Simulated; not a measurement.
# OCoF6, PBE: a self-consistent calculation at fixed positions

Program: an electronic-structure code (development build), plane waves with its own PAW datasets. The cell is a slab in vacuum. It was generated, and needn't be a real material.

## Input

Lengths are in Å, energies in eV and positions fractional. Keys for the starting density, mixing and convergence are left out.

```yaml
crystal:
  lattice:
    - [4.985173, 0.0, 0.0]
    - [2.500062, -8.586814, 0.0]
    - [0.0, 0.0, 14.29487]
  atoms:
    - { symbol: O, position: [0.717182, 0.555532, 0.160969] }
    - { symbol: Co, position: [0.320551, 0.259813, 0.086871] }
    - { symbol: F, position: [0.037614, 0.458769, 0.124335] }
    - { symbol: F, position: [0.932557, 0.785165, 0.010854] }
    - { symbol: F, position: [0.548185, 0.629256, 0.04616] }
    - { symbol: F, position: [0.644007, 0.060585, 0.070323] }
    - { symbol: F, position: [0.082513, 0.14031, 0.036975] }
    - { symbol: F, position: [0.150808, 0.923668, 0.133599] }
kpoints:
  mp_grid: { grid: [4, 2, 1], shift: [0.0, 0.0, 0.0] }
magnetization:
  spin_polarized: false
scf:
  occupations: { method: fermi_dirac }
  lower_state_search: "off"
hamiltonian:
  pseudopotentials: { kind: paw }
  xc: pbe
basis:
  ecutwfc: 420
```

## Result

- Free energy: -10521.5132 eV per cell, -1315.1891 eV per atom (its zero depends on the PAW datasets)
- Energy extrapolated to zero smearing: -10521.1482 eV per cell
- Valence electrons: 65
- k-points at the start of the run: 6
- Spin: not polarised

Electrons near each atom are the smooth valence density's integral over a sphere (radii in Å: O 0.95, Co 1.39, F 0.96). The spheres may overlap, only waves up to 11 Å⁻¹ are summed, and the values aren't ionic charges.

| Atom | Electrons |
|---|---|
| O 1 | 5.08 |
| Co 2 | 15.99 |
| F 3 | 6.53 |
| F 4 | 6.31 |
| F 5 | 6.35 |
| F 6 | 6.45 |
| F 7 | 6.48 |
| F 8 | 6.32 |

Long-wave Fourier components of the smooth valence density, as its integral over the cell times exp(-iG·r), in electrons:

| h k l | d, Å | Re | Im |
|---|---|---|---|
| 0 0 1 | 14.295 | 53.5 | -30.6 |
| 0 1 0 | 8.587 | 0.88 | -8.53 |
| 0 1 1 | 7.361 | -2.91 | -4.94 |
| 0 1 -1 | 7.361 | 8.52 | -9.99 |
| 0 0 2 | 7.147 | 26.7 | -45.0 |
| 0 1 2 | 5.493 | -4.59 | -2.39 |
| 0 1 -2 | 5.493 | 17.2 | -5.33 |
| 1 1 0 | 4.789 | -13.3 | -0.74 |
| 1 0 0 | 4.786 | 3.99 | -8.32 |
| 0 0 3 | 4.765 | 1.07 | -39.5 |
| 1 1 1 | 4.541 | -13.9 | 8.55 |
| 1 1 -1 | 4.541 | -8.14 | -5.75 |
| 1 0 1 | 4.539 | -2.43 | -8.31 |
| 1 0 -1 | 4.539 | 8.00 | -5.82 |

This state isn't known to be the ground state.
